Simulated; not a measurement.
# BiK2RbF6, PBE: a self-consistent calculation at fixed positions

Program: an electronic-structure code (development build), plane waves with its own PAW datasets. The cell is a known structure type with other elements put in, then strained and with its atoms displaced. It was generated, and needn't be a real material.

## Input

Lengths are in Å, energies in eV and positions fractional. Keys for the starting density, mixing and convergence are left out.

```yaml
crystal:
  lattice:
    - [0.00122, 4.65025, 4.660202]
    - [4.606633, -0.005931, 4.667353]
    - [4.591814, 4.642582, 0.008888]
  atoms:
    - { symbol: Bi, position: [0.997772, 0.010722, 0.005088] }
    - { symbol: K, position: [0.245578, 0.297185, 0.271199] }
    - { symbol: K, position: [0.744989, 0.776163, 0.730434] }
    - { symbol: Rb, position: [0.474689, 0.496567, 0.509474] }
    - { symbol: F, position: [0.806062, 0.248346, 0.215892] }
    - { symbol: F, position: [0.247773, 0.741435, 0.24595] }
    - { symbol: F, position: [0.208407, 0.773923, 0.763375] }
    - { symbol: F, position: [0.771741, 0.219323, 0.774642] }
    - { symbol: F, position: [0.223971, 0.248992, 0.770504] }
    - { symbol: F, position: [0.76765, 0.768854, 0.214719] }
kpoints:
  mp_grid: { grid: [4, 4, 4], shift: [0.5, 0.5, 0.5] }
magnetization:
  spin_polarized: false
scf:
  occupations: { method: fermi_dirac }
  lower_state_search: "off"
hamiltonian:
  pseudopotentials: { kind: paw }
  xc: pbe
basis:
  ecutwfc: 420
```

## Result

- Free energy: -23597.2867 eV per cell, -2359.7287 eV per atom (its zero depends on the PAW datasets)
- Energy extrapolated to zero smearing: -23597.2867 eV per cell
- Valence electrons: 84
- k-points at the start of the run: 32
- Spin: not polarised

Electrons near each atom are the smooth valence density's integral over a sphere (radii in Å: Bi 1.40, K 1.40, Rb 1.40, F 0.96). The spheres may overlap, only waves up to 11 Å⁻¹ are summed, and the values aren't ionic charges.

| Atom | Electrons |
|---|---|
| Bi 1 | 12.90 |
| K 2 | 7.77 |
| K 3 | 7.76 |
| Rb 4 | 7.67 |
| F 5 | 6.74 |
| F 6 | 6.72 |
| F 7 | 6.71 |
| F 8 | 6.71 |
| F 9 | 6.73 |
| F 10 | 6.70 |

Long-wave Fourier components of the smooth valence density, as its integral over the cell times exp(-iG·r), in electrons:

| h k l | d, Å | Re | Im |
|---|---|---|---|
| 0 1 0 | 5.364 | 6.65 | -0.63 |
| 1 1 1 | 5.354 | 8.02 | -2.27 |
| 1 0 0 | 5.352 | 11.7 | -1.15 |
| 0 0 1 | 5.340 | 8.48 | 0.17 |
| 1 1 0 | 4.659 | 16.8 | 2.95 |
| 1 0 1 | 4.649 | 17.0 | 2.88 |
| 0 1 1 | 4.599 | 17.6 | 2.49 |
| 2 1 1 | 3.292 | 11.5 | -2.04 |
| 0 1 -1 | 3.291 | 12.8 | -4.86 |
| 1 2 1 | 3.279 | 11.1 | -1.81 |
| 1 -1 0 | 3.274 | 13.2 | 6.86 |
| 1 0 -1 | 3.267 | 14.1 | 3.18 |
| 1 1 2 | 3.265 | 11.7 | -1.59 |
| 1 2 0 | 2.809 | 1.06 | -1.53 |

This state isn't known to be the ground state.
